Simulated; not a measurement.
# BaCoO3, a composed functional: a self-consistent calculation at fixed positions

Program: an electronic-structure code (development build), plane waves with its own PAW datasets. The cell is a known structure type with other elements put in, at an estimated volume. It was generated, and needn't be a real material.

## Input

Lengths are in Å, energies in eV and positions fractional. Keys for the starting density, mixing and convergence are left out.

```yaml
crystal:
  lattice:
    - [3.96853459, 0.0, 0.0]
    - [0.01087394, 3.96851443, 0.0]
    - [0.01087394, 0.01084472, 3.96850435]
  atoms:
    - { symbol: Ba, position: [0.0, 0.0, 0.0] }
    - { symbol: Co, position: [0.4847, 0.4847, 0.4847] }
    - { symbol: O, position: [0.5088, 0.5088, 0.0183] }
    - { symbol: O, position: [0.0183, 0.5088, 0.5088] }
    - { symbol: O, position: [0.5088, 0.0183, 0.5088] }
kpoints:
  mp_grid: { grid: [5, 5, 5], shift: [0.5, 0.5, 0.5] }
magnetization:
  spin_polarized: false
scf:
  occupations: { method: methfessel_paxton, width: 0.0144 }
  lower_state_search: "off"
hamiltonian:
  pseudopotentials: { kind: paw }
  xc: { exchange: { rpw86: 0.47, rpbe: 0.53 }, correlation: pbesol }
basis:
  ecutwfc: 420
```

## Result

- Free energy: -12855.0969 eV per cell, -2571.0194 eV per atom (its zero depends on the PAW datasets)
- Energy extrapolated to zero smearing: -12855.0969 eV per cell
- Valence electrons: 45
- k-points at the start of the run: 19
- Spin: not polarised

Electrons near each atom are the smooth valence density's integral over a sphere (radii in Å: Ba 1.40, Co 1.39, O 0.95). The spheres may overlap, only waves up to 11 Å⁻¹ are summed, and the values aren't ionic charges.

| Atom | Electrons |
|---|---|
| Ba 1 | 7.44 |
| Co 2 | 17.30 |
| O 3 | 5.62 |
| O 4 | 5.62 |
| O 5 | 5.62 |

Long-wave Fourier components of the smooth valence density, as the integral over the cell of the density times exp(-iG·r), in electrons:

| h k l | d, Å | Re | Im |
|---|---|---|---|
| 0 1 0 | 3.969 | -13.7 | -1.36 |
| 1 0 0 | 3.969 | -13.7 | -1.36 |
| 0 0 1 | 3.969 | -13.7 | -1.36 |
| 0 1 1 | 2.810 | 10.6 | 3.31 |
| 1 0 1 | 2.810 | 10.6 | 3.31 |
| 1 1 0 | 2.810 | 10.6 | 3.31 |
| 0 1 -1 | 2.802 | 10.7 | 0.00 |
| 1 0 -1 | 2.802 | 10.7 | 0.00 |
| 1 -1 0 | 2.802 | 10.7 | 0.00 |
| 1 1 1 | 2.297 | 2.02 | -5.50 |
| 1 1 -1 | 2.289 | 1.83 | -1.85 |
| 1 -1 -1 | 2.289 | 1.83 | 1.85 |
| 1 -1 1 | 2.289 | 1.83 | -1.85 |
| 0 2 0 | 1.984 | 18.9 | 0.47 |

This state isn't known to be the ground state. Spin polarisation was switched off, and a magnetic state may lie much lower.
